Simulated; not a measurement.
# Mg2S6P2, PBE: a self-consistent calculation at fixed positions

Program: an electronic-structure code (development build), plane waves with its own PAW datasets. The cell is a known structure type with other elements put in, then strained and with its atoms displaced. It was generated, and needn't be a real material.

## Input

Lengths are in Å, energies in eV and positions fractional. Keys for the starting density, mixing and convergence are left out.

```yaml
crystal:
  lattice:
    - [6.336254, 0.138517, 0.023702]
    - [-3.048168, 5.200214, -0.087434]
    - [-0.055059, -3.604715, 6.656669]
  atoms:
    - { symbol: Mg, position: [0.163911, 0.334639, 0.508371] }
    - { symbol: Mg, position: [0.823678, 0.649908, 0.483007] }
    - { symbol: S, position: [0.410102, 0.203203, 0.271847] }
    - { symbol: S, position: [0.083401, 0.510157, 0.264268] }
    - { symbol: S, position: [0.739961, 0.825205, 0.24774] }
    - { symbol: S, position: [0.590756, 0.842518, 0.748362] }
    - { symbol: S, position: [0.92646, 0.516082, 0.749652] }
    - { symbol: S, position: [0.262097, 0.149167, 0.741666] }
    - { symbol: P, position: [0.447605, 0.904693, 0.337323] }
    - { symbol: P, position: [0.549048, 0.113481, 0.676119] }
kpoints:
  mp_grid: { grid: [4, 4, 3], shift: [0.0, 0.5, 0.0] }
magnetization:
  spin_polarized: false
scf:
  occupations: { method: fermi_dirac, width: 0.0627 }
  lower_state_search: "off"
hamiltonian:
  pseudopotentials: { kind: paw }
  xc: pbe
basis:
  ecutwfc: 420
```

## Result

- Free energy: -10778.0712 eV per cell, -1077.8071 eV per atom (its zero depends on the PAW datasets)
- Energy extrapolated to zero smearing: -10778.0712 eV per cell
- Valence electrons: 66
- k-points at the start of the run: 24
- Spin: not polarised

Electrons near each atom are the smooth valence density's integral over a sphere (radii in Å: Mg 1.40, S 1.32, P 1.39). The spheres may overlap, only waves up to 11 Å⁻¹ are summed, and the values aren't ionic charges.

| Atom | Electrons |
|---|---|
| Mg 1 | 8.96 |
| Mg 2 | 9.02 |
| S 3 | 5.36 |
| S 4 | 5.33 |
| S 5 | 5.30 |
| S 6 | 5.41 |
| S 7 | 5.27 |
| S 8 | 5.50 |
| P 9 | 4.90 |
| P 10 | 5.27 |

Long-wave Fourier components of the smooth valence density, as the integral over the cell of the density times exp(-iG·r), in electrons:

| h k l | d, Å | Re | Im |
|---|---|---|---|
| 0 0 1 | 6.604 | -23.1 | -0.23 |
| 1 0 0 | 5.322 | 1.44 | 0.04 |
| 0 1 -1 | 5.124 | 2.73 | -0.77 |
| 1 -1 0 | 5.112 | 2.24 | -1.39 |
| 1 0 -1 | 4.848 | -4.12 | 0.86 |
| 1 -1 1 | 4.731 | -3.35 | -0.96 |
| 0 1 0 | 4.595 | -4.67 | -0.18 |
| 1 0 1 | 3.678 | -5.16 | 0.18 |
| 0 1 -2 | 3.660 | -6.04 | 0.12 |
| 1 -1 -1 | 3.587 | -5.69 | 1.94 |
| 0 0 2 | 3.302 | -5.14 | 1.84 |
| 1 0 -2 | 3.234 | 9.40 | 0.10 |
| 1 -1 2 | 3.212 | 9.53 | 0.36 |
| 2 -1 0 | 3.166 | 7.65 | 0.54 |

This state isn't known to be the ground state.
